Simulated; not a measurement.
# V2O2Cl2, PBE0: a self-consistent calculation at fixed positions

Program: an electronic-structure code (development build), plane waves with its own PAW datasets. The cell is a known structure type with other elements put in, then strained and with its atoms displaced. It was generated, and needn't be a real material.

## Input

Lengths are in Å, energies in eV and positions fractional. Keys for the starting density, mixing and convergence are left out.

```yaml
crystal:
  lattice:
    - [3.711855, -0.014787, -0.012926]
    - [-0.01324, 3.307484, -0.028292]
    - [-0.028849, -0.070521, 8.431677]
  atoms:
    - { symbol: V, position: [0.26912, 0.256729, 0.132386], spin: 2.0 }
    - { symbol: V, position: [0.70403, 0.740282, 0.886465], spin: 2.0 }
    - { symbol: O, position: [0.29384, 0.691031, 0.956038], spin: 0.0 }
    - { symbol: O, position: [0.74454, 0.311769, 0.065931], spin: 0.0 }
    - { symbol: Cl, position: [0.27516, 0.804965, 0.356291], spin: 0.0 }
    - { symbol: Cl, position: [0.764214, 0.266291, 0.685566], spin: 0.0 }
kpoints:
  mp_grid: { grid: [5, 5, 2], shift: [0, 0, 0] }
magnetization:
  spin_polarized: true
scf:
  occupations: { method: gaussian, width: 0.0603 }
hamiltonian:
  pseudopotentials: { kind: paw }
  xc: pbe0
basis:
  ecutwfc: 420
```

## Result

- Free energy: -9124.6164 eV per cell, -1520.7694 eV per atom (its zero depends on the PAW datasets)
- Energy extrapolated to zero smearing: -9124.6164 eV per cell
- Valence electrons: 52
- k-points at the start of the run: 26
- Spin: collinear
- Total spin moment of the cell: about 4.0 μB

Electrons near each atom are the smooth valence density's integral over a sphere (radii in Å: V 1.40, O 0.95, Cl 1.28). The spheres may overlap, only waves up to 11 Å⁻¹ are summed, and the values aren't ionic charges. The spin moments are the program's own, from other spheres that don't overlap.

| Atom | Electrons | Spin moment, μB |
|---|---|---|
| V 1 | 12.31 | 1.50 |
| V 2 | 13.03 | 1.27 |
| O 3 | 5.89 | -0.02 |
| O 4 | 5.79 | 0.01 |
| Cl 5 | 6.22 | -0.01 |
| Cl 6 | 6.29 | 0.00 |

Long-wave Fourier components of the smooth valence density, as its integral over the cell times exp(-iG·r), in electrons:

| h k l | d, Å | Re | Im |
|---|---|---|---|
| 0 0 1 | 8.431 | 21.5 | -0.91 |
| 0 0 2 | 4.215 | 3.92 | 0.13 |
| 1 0 0 | 3.712 | -5.67 | 0.01 |
| 1 0 -1 | 3.406 | 12.0 | 1.74 |
| 1 0 1 | 3.388 | -19.6 | 1.07 |
| 0 1 0 | 3.307 | -3.53 | -0.18 |
| 0 1 -1 | 3.097 | 3.88 | 1.41 |
| 0 1 1 | 3.061 | -12.8 | -0.95 |
| 0 0 3 | 2.810 | -0.31 | -1.47 |
| 1 0 -2 | 2.795 | 3.21 | 2.22 |
| 1 0 2 | 2.776 | -6.05 | -2.67 |
| 0 1 -2 | 2.624 | 21.7 | 2.38 |
| 0 1 2 | 2.581 | -26.1 | 4.99 |
| 1 -1 0 | 2.479 | 2.35 | 1.29 |

This state isn't known to be the ground state. A hybrid can settle in a wrong state on a partly filled d or f shell, so these values are doubtful.
